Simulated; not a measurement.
# Cd2Au2Fe4Cs2, HSE06: a self-consistent calculation at fixed positions

Program: an electronic-structure code (development build), plane waves with its own PAW datasets. The cell is a known structure type with other elements put in, at an estimated volume. It was generated, and needn't be a real material.

## Input

Lengths are in Å, energies in eV and positions fractional. Keys for the starting density, mixing and convergence are left out.

```yaml
crystal:
  lattice:
    - [6.336508, 0.0, 0.0]
    - [3.168254, -6.764056, 0.0]
    - [0.0, 0.0, -5.810591]
  atoms:
    - { symbol: Cd, position: [0.75, 0.0, 0.5] }
    - { symbol: Cd, position: [0.25, 0.0, 0.5] }
    - { symbol: Au, position: [0.5, 0.0, 0.0] }
    - { symbol: Au, position: [0.0, 0.0, 0.0] }
    - { symbol: Fe, position: [0.6087, 0.7826, 0.7119] }
    - { symbol: Fe, position: [0.8913, 0.2174, 0.7119] }
    - { symbol: Fe, position: [0.3913, 0.2174, 0.2881] }
    - { symbol: Fe, position: [0.1087, 0.7826, 0.2881] }
    - { symbol: Cs, position: [0.25, 0.5, 0.7719] }
    - { symbol: Cs, position: [0.75, 0.5, 0.2281] }
kpoints:
  mp_grid: { grid: [2, 2, 2], shift: [0, 0, 0] }
magnetization:
  spin_polarized: false
scf:
  occupations: { method: fermi_dirac }
hamiltonian:
  pseudopotentials: { kind: paw }
  xc: hse06
basis:
  ecutwfc: 420
```

## Result

The hybrid ran on the mesh above. Its free energy and density were then corrected to a 3×3×3 mesh, by adding the change that a PBE run showed between the two meshes.

- Free energy: -72067.0314 eV per cell, -7206.7031 eV per atom (its zero depends on the PAW datasets)
- Valence electrons: 160
- k-points at the start of the run: 6
- Spin: not polarised

Electrons near each atom are the smooth valence density's integral over a sphere (radii in Å: Cd 1.40, Au 1.40, Fe 1.40, Cs 1.40). The spheres may overlap, only waves up to 11 Å⁻¹ are summed, and the values aren't ionic charges.

| Atom | Electrons |
|---|---|
| Cd 1 | 19.02 |
| Cd 2 | 19.02 |
| Au 3 | 18.07 |
| Au 4 | 18.07 |
| Fe 5 | 15.62 |
| Fe 6 | 15.62 |
| Fe 7 | 15.62 |
| Fe 8 | 15.62 |
| Cs 9 | 6.71 |
| Cs 10 | 6.71 |

Long-wave Fourier components of the smooth valence density, as its integral over the cell times exp(-iG·r), in electrons:

| h k l | d, Å | Re | Im |
|---|---|---|---|
| 0 1 0 | 6.764 | 69.1 | 0.00 |
| 0 0 1 | 5.811 | -14.4 | 0.00 |
| 0 1 1 | 4.408 | -6.73 | 0.00 |
| 0 1 -1 | 4.408 | -6.73 | 0.00 |
| 1 0 1 | 4.083 | -22.6 | 0.00 |
| 1 0 -1 | 4.083 | 22.6 | 0.00 |
| 1 1 1 | 4.083 | 22.6 | 0.00 |
| 1 1 -1 | 4.083 | -22.6 | 0.00 |
| 0 2 0 | 3.382 | 17.4 | 0.00 |
| 2 1 0 | 3.168 | 50.1 | 0.00 |
| 1 2 1 | 3.105 | 46.5 | 0.00 |
| 1 2 -1 | 3.105 | -46.5 | 0.00 |
| 1 -1 1 | 3.105 | -46.5 | 0.00 |
| 1 -1 -1 | 3.105 | 46.5 | 0.00 |

This state isn't known to be the ground state.
